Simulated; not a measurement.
# Ni4Si4Mo4, a composed functional: a self-consistent calculation at fixed positions

Program: an electronic-structure code (development build), plane waves with its own PAW datasets. The cell is a known structure type with other elements put in, at an estimated volume. It was generated, and needn't be a real material.

## Input

Lengths are in Å, energies in eV and positions fractional. Keys for the starting density, mixing and convergence are left out.

```yaml
crystal:
  lattice:
    - [6.228027, 0.0, 0.0]
    - [0.0, 7.108179, 0.0]
    - [0.0, 0.0, 3.717327]
  atoms:
    - { symbol: Ni, position: [0.142, 0.5609, 0.25] }
    - { symbol: Ni, position: [0.858, 0.4391, 0.75] }
    - { symbol: Ni, position: [0.642, 0.9391, 0.25] }
    - { symbol: Ni, position: [0.358, 0.0609, 0.75] }
    - { symbol: Si, position: [0.7651, 0.6229, 0.25] }
    - { symbol: Si, position: [0.2349, 0.3771, 0.75] }
    - { symbol: Si, position: [0.2651, 0.8771, 0.25] }
    - { symbol: Si, position: [0.7349, 0.1229, 0.75] }
    - { symbol: Mo, position: [0.0212, 0.1803, 0.25] }
    - { symbol: Mo, position: [0.9788, 0.8197, 0.75] }
    - { symbol: Mo, position: [0.5212, 0.3197, 0.25] }
    - { symbol: Mo, position: [0.4788, 0.6803, 0.75] }
kpoints:
  mp_grid: { grid: [3, 3, 5], shift: [0.5, 0.5, 0.0] }
magnetization:
  spin_polarized: false
scf:
  occupations: { method: fermi_dirac }
  lower_state_search: "off"
hamiltonian:
  pseudopotentials: { kind: paw }
  xc: { exchange: rpbe, correlation: lyp }
basis:
  ecutwfc: 420
```

## Result

- Free energy: -45785.7084 eV per cell, -3815.4757 eV per atom (its zero depends on the PAW datasets)
- Energy extrapolated to zero smearing: -45785.5284 eV per cell
- Valence electrons: 144
- k-points at the start of the run: 12
- Spin: not polarised

Electrons near each atom are the smooth valence density's integral over a sphere (radii in Å: Ni 1.38, Si 1.40, Mo 1.40). The spheres may overlap, only waves up to 11 Å⁻¹ are summed, and the values aren't ionic charges.

| Atom | Electrons |
|---|---|
| Ni 1 | 18.05 |
| Ni 2 | 18.05 |
| Ni 3 | 18.05 |
| Ni 4 | 18.05 |
| Si 5 | 3.87 |
| Si 6 | 3.87 |
| Si 7 | 3.87 |
| Si 8 | 3.87 |
| Mo 9 | 12.56 |
| Mo 10 | 12.56 |
| Mo 11 | 12.56 |
| Mo 12 | 12.56 |

Long-wave Fourier components of the smooth valence density, as its integral over the cell times exp(-iG·r), in electrons:

| h k l | d, Å | Re | Im |
|---|---|---|---|
| 1 1 0 | 4.684 | -19.6 | 0.00 |
| 1 -1 0 | 4.684 | -19.6 | 0.00 |
| 0 2 0 | 3.554 | 19.5 | 0.00 |
| 0 1 1 | 3.294 | -5.45 | 0.00 |
| 0 1 -1 | 3.294 | 5.45 | 0.00 |
| 2 0 0 | 3.114 | 14.2 | 0.00 |
| 1 2 0 | 3.087 | -28.3 | 0.00 |
| 1 -2 0 | 3.087 | 28.3 | 0.00 |
| 1 1 1 | 2.912 | 34.2 | 0.00 |
| 1 1 -1 | 2.912 | -34.2 | 0.00 |
| 1 -1 1 | 2.912 | 34.2 | 0.00 |
| 1 -1 -1 | 2.912 | -34.2 | 0.00 |
| 2 1 0 | 2.852 | 12.0 | 0.00 |
| 2 -1 0 | 2.852 | -12.0 | 0.00 |

This state isn't known to be the ground state.
